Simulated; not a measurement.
# Mo2Fe4, PBE: a self-consistent calculation at fixed positions

Program: an electronic-structure code (development build), plane waves with its own PAW datasets. The cell is a known structure type with other elements put in, then strained and with its atoms displaced. It was generated, and needn't be a real material.

## Input

Lengths are in Å, energies in eV and positions fractional. Keys for the starting density, mixing and convergence are left out.

```yaml
crystal:
  lattice:
    - [0.040742, 3.52181, 3.485941]
    - [3.484607, 0.023982, 3.502701]
    - [3.404526, 3.458489, 0.104063]
  atoms:
    - { symbol: Mo, position: [0.008815, 0.999138, 0.983137] }
    - { symbol: Mo, position: [0.255171, 0.254838, 0.24306] }
    - { symbol: Fe, position: [0.630144, 0.61282, 0.630589] }
    - { symbol: Fe, position: [0.120675, 0.622128, 0.636711] }
    - { symbol: Fe, position: [0.626668, 0.63023, 0.129556] }
    - { symbol: Fe, position: [0.635066, 0.137164, 0.606003] }
kpoints:
  mp_grid: { grid: [5, 5, 5], shift: [0.0, 0.5, 0.0] }
magnetization:
  spin_polarized: false
scf:
  occupations: { method: fermi_dirac }
  lower_state_search: "off"
hamiltonian:
  pseudopotentials: { kind: paw }
  xc: pbe
basis:
  ecutwfc: 420
```

## Result

- Free energy: -27832.8668 eV per cell, -4638.8111 eV per atom (its zero depends on the PAW datasets)
- Energy extrapolated to zero smearing: -27832.6578 eV per cell
- Valence electrons: 92
- k-points at the start of the run: 63
- Spin: not polarised

Electrons near each atom are the smooth valence density's integral over a sphere (radii in Å: Mo 1.40, Fe 1.40). The spheres may overlap, only waves up to 11 Å⁻¹ are summed, and the values aren't ionic charges.

| Atom | Electrons |
|---|---|
| Mo 1 | 12.42 |
| Mo 2 | 12.43 |
| Fe 3 | 16.04 |
| Fe 4 | 16.05 |
| Fe 5 | 16.07 |
| Fe 6 | 16.04 |

Long-wave Fourier components of the smooth valence density, as its integral over the cell times exp(-iG·r), in electrons:

| h k l | d, Å | Re | Im |
|---|---|---|---|
| 1 1 1 | 4.046 | -9.73 | -6.93 |
| 0 1 0 | 4.009 | -10.3 | 7.49 |
| 1 0 0 | 3.982 | -7.80 | 9.40 |
| 0 0 1 | 3.886 | -8.62 | 9.31 |
| 1 0 1 | 3.477 | 0.91 | 0.37 |
| 1 1 0 | 3.440 | 1.18 | 0.01 |
| 0 1 1 | 3.422 | 0.00 | 0.85 |
| 2 1 1 | 2.477 | 12.0 | -1.74 |
| 1 2 1 | 2.470 | 12.1 | -0.97 |
| 1 -1 0 | 2.454 | 11.9 | -1.47 |
| 1 1 2 | 2.425 | 11.6 | 2.32 |
| 0 1 -1 | 2.415 | 11.7 | 2.96 |
| 1 0 -1 | 2.384 | 11.2 | -4.28 |
| 2 2 1 | 2.108 | 16.9 | -16.9 |

This state isn't known to be the ground state.
